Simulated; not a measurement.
# Pb3Th, r2SCAN: a self-consistent calculation at fixed positions

Program: an electronic-structure code (development build), plane waves with its own PAW datasets. The cell is a known structure type with other elements put in, at an estimated volume, with no exact symmetry. It was generated, and needn't be a real material.

## Input

Lengths are in Å, energies in eV and positions fractional. Keys for the starting density, mixing and convergence are left out.

```yaml
crystal:
  lattice:
    - [4.92363587, -0.06148858, -0.06636699]
    - [-0.06148858, 4.79209442, -0.03777656]
    - [-0.06636699, -0.03777656, 4.81414554]
  atoms:
    - { symbol: Pb, position: [0.977714, 0.493192, 0.471716] }
    - { symbol: Pb, position: [0.435349, 0.981443, 0.505719] }
    - { symbol: Pb, position: [0.459281, 0.493826, 0.030688] }
    - { symbol: Th, position: [0.055917, 0.035971, 0.006288] }
kpoints:
  mp_grid: { grid: [4, 4, 4], shift: [0.5, 0.5, 0.5] }
magnetization:
  spin_polarized: false
scf:
  occupations: { method: fermi_dirac }
  lower_state_search: "off"
hamiltonian:
  pseudopotentials: { kind: paw }
  xc: r2scan
basis:
  ecutwfc: 500
```

## Result

- Free energy: -49007.2409 eV per cell, -12251.8102 eV per atom (its zero depends on the PAW datasets)
- Energy extrapolated to zero smearing: -49007.1954 eV per cell
- Valence electrons: 54
- k-points at the start of the run: 32
- Spin: not polarised

Electrons near each atom are the smooth valence density's integral over a sphere (radii in Å: Pb 1.40, Th 1.40). The spheres may overlap, only waves up to 11 Å⁻¹ are summed, and the values aren't ionic charges.

| Atom | Electrons |
|---|---|
| Pb 1 | 12.16 |
| Pb 2 | 12.19 |
| Pb 3 | 12.19 |
| Th 4 | 8.60 |

Long-wave Fourier components of the smooth valence density, as its integral over the cell times exp(-iG·r), in electrons:

| h k l | d, Å | Re | Im |
|---|---|---|---|
| 1 0 0 | 4.921 | -2.63 | -8.17 |
| 0 0 1 | 4.812 | -3.34 | -3.85 |
| 0 1 0 | 4.790 | -3.57 | -1.30 |
| 1 0 -1 | 3.489 | -3.98 | -1.31 |
| 1 -1 0 | 3.478 | -3.59 | -2.14 |
| 0 1 -1 | 3.423 | -3.59 | -5.28 |
| 1 0 1 | 3.394 | -4.34 | -2.03 |
| 1 1 0 | 3.389 | -3.75 | -5.98 |
| 0 1 1 | 3.368 | -4.07 | 1.18 |
| 1 -1 -1 | 2.829 | 23.4 | 4.19 |
| 1 1 -1 | 2.812 | 21.8 | 5.30 |
| 1 -1 1 | 2.808 | 23.6 | 3.25 |
| 1 1 1 | 2.732 | 21.4 | 4.44 |
| 2 0 0 | 2.461 | 16.6 | 7.26 |

This state isn't known to be the ground state.
